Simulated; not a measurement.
# I2Na2Ir2, PBE with spin-orbit coupling: a self-consistent calculation at fixed positions

Program: an electronic-structure code (development build), plane waves with its own PAW datasets. The cell is a known structure type with other elements put in, at an estimated volume. It was generated, and needn't be a real material.

## Input

Lengths are in Å, energies in eV and positions fractional. Keys for the starting density, mixing and convergence are left out.

```yaml
crystal:
  lattice:
    - [4.103261, 0.0, 0.0]
    - [0.0, 4.103261, 0.0]
    - [0.0, 0.0, 9.467323]
  atoms:
    - { symbol: I, position: [0.0, 0.5, 0.669] }
    - { symbol: I, position: [0.5, 0.0, 0.331] }
    - { symbol: Na, position: [0.0, 0.0, 0.0] }
    - { symbol: Na, position: [0.5, 0.5, 0.0] }
    - { symbol: Ir, position: [0.0, 0.5, 0.121] }
    - { symbol: Ir, position: [0.5, 0.0, 0.879] }
kpoints:
  mp_grid: { grid: [5, 5, 2], shift: [0.5, 0.5, 0.0] }
magnetization:
  noncollinear: true
  spin_orbit: true
scf:
  occupations: { method: fermi_dirac }
hamiltonian:
  pseudopotentials: { kind: paw_fr }
  xc: pbe
basis:
  ecutwfc: 420
```

## Result

- Free energy: -41927.1720 eV per cell, -6987.8620 eV per atom (its zero depends on the PAW datasets)
- Energy extrapolated to zero smearing: -41927.0177 eV per cell
- Valence electrons: 86
- k-points at the start of the run: 12
- Spin: spinor wavefunctions, with every site's spin moment under 0.01 μB

Electrons near each atom are the smooth valence density's integral over a sphere (radii in Å: I 1.40, Na 1.40, Ir 1.40). The spheres may overlap, only waves up to 11 Å⁻¹ are summed, and the values aren't ionic charges.

| Atom | Electrons |
|---|---|
| I 1 | 14.92 |
| I 2 | 14.92 |
| Na 3 | 9.40 |
| Na 4 | 9.40 |
| Ir 5 | 15.74 |
| Ir 6 | 15.74 |

Long-wave Fourier components of the smooth valence density, as its integral over the cell times exp(-iG·r), in electrons:

| h k l | d, Å | Re | Im |
|---|---|---|---|
| 0 0 1 | 9.467 | 24.9 | 0.00 |
| 0 0 2 | 4.734 | 2.84 | 0.00 |
| 0 1 1 | 3.765 | 0.00 | -4.40 |
| 0 1 -1 | 3.765 | 0.00 | 4.40 |
| 1 0 1 | 3.765 | 0.00 | 4.40 |
| 1 0 -1 | 3.765 | 0.00 | -4.40 |
| 0 0 3 | 3.156 | 21.1 | 0.00 |
| 0 1 2 | 3.100 | 0.00 | 38.1 |
| 0 1 -2 | 3.100 | 0.00 | -38.1 |
| 1 0 2 | 3.100 | 0.00 | -38.1 |
| 1 0 -2 | 3.100 | 0.00 | 38.1 |
| 1 1 0 | 2.901 | -25.8 | 0.00 |
| 1 -1 0 | 2.901 | -25.8 | 0.00 |
| 1 1 1 | 2.774 | 8.54 | 0.00 |

This state isn't known to be the ground state.
